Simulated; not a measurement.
# Al4Nd4, PBE: a self-consistent calculation at fixed positions

Program: an electronic-structure code (development build), plane waves with its own PAW datasets. The cell is strained, with displaced atoms. It was generated, and needn't be a real material.

## Input

Lengths are in Å, energies in eV and positions fractional. Keys for the starting density, mixing and convergence are left out.

```yaml
crystal:
  lattice:
    - [3.736219, 3.675292, -3.693909]
    - [-3.67887, 3.633856, 3.709822]
    - [3.643177, 0.036631, 3.637498]
  atoms:
    - { symbol: Al, position: [0.95322, 0.966445, 0.008309] }
    - { symbol: Al, position: [0.478418, 0.477399, 0.02031] }
    - { symbol: Al, position: [0.750671, 0.263684, 0.496723] }
    - { symbol: Al, position: [0.218211, 0.759659, 0.51713] }
    - { symbol: Nd, position: [0.200579, 0.225739, 0.537007] }
    - { symbol: Nd, position: [0.733446, 0.720606, 0.493063] }
    - { symbol: Nd, position: [0.488607, 0.0132, 0.019843] }
    - { symbol: Nd, position: [0.994101, 0.457662, 0.024139] }
kpoints:
  mp_grid: { grid: [3, 3, 4], shift: [0.5, 0.5, 0.5] }
magnetization:
  spin_polarized: false
scf:
  occupations: { method: fermi_dirac }
  lower_state_search: "off"
hamiltonian:
  pseudopotentials: { kind: paw }
  xc: pbe
basis:
  ecutwfc: 420
```

## Result

- Free energy: -31470.0080 eV per cell, -3933.7510 eV per atom (its zero depends on the PAW datasets)
- Energy extrapolated to zero smearing: -31468.9158 eV per cell
- Valence electrons: 68
- k-points at the start of the run: 18
- Spin: not polarised

Electrons near each atom are the smooth valence density's integral over a sphere (radii in Å: Al 1.40, Nd 1.40). The spheres may overlap, only waves up to 11 Å⁻¹ are summed, and the values aren't ionic charges.

| Atom | Electrons |
|---|---|
| Al 1 | 2.02 |
| Al 2 | 1.99 |
| Al 3 | 2.06 |
| Al 4 | 1.97 |
| Nd 5 | 11.62 |
| Nd 6 | 11.61 |
| Nd 7 | 11.58 |
| Nd 8 | 11.63 |

Long-wave Fourier components of the smooth valence density, as its integral over the cell times exp(-iG·r), in electrons:

| h k l | d, Å | Re | Im |
|---|---|---|---|
| 1 0 0 | 6.017 | 2.67 | 0.47 |
| 0 1 0 | 5.972 | -0.09 | -3.84 |
| 1 -1 0 | 5.239 | 0.31 | 1.10 |
| 0 0 1 | 5.148 | 0.09 | -1.11 |
| 1 0 1 | 3.936 | 0.46 | -0.19 |
| 0 1 1 | 3.920 | 2.41 | -2.41 |
| 1 0 -1 | 3.888 | -4.39 | -1.25 |
| 0 1 -1 | 3.879 | -1.15 | -3.75 |
| 1 -1 1 | 3.675 | -27.9 | 3.94 |
| 1 -1 -1 | 3.669 | -27.6 | -2.99 |
| 1 1 0 | 3.654 | -27.0 | -7.49 |
| 2 -1 0 | 3.161 | 2.70 | 3.70 |
| 1 -2 0 | 3.142 | -2.57 | -4.69 |
| 2 0 0 | 3.008 | 1.21 | -3.46 |

This state isn't known to be the ground state.
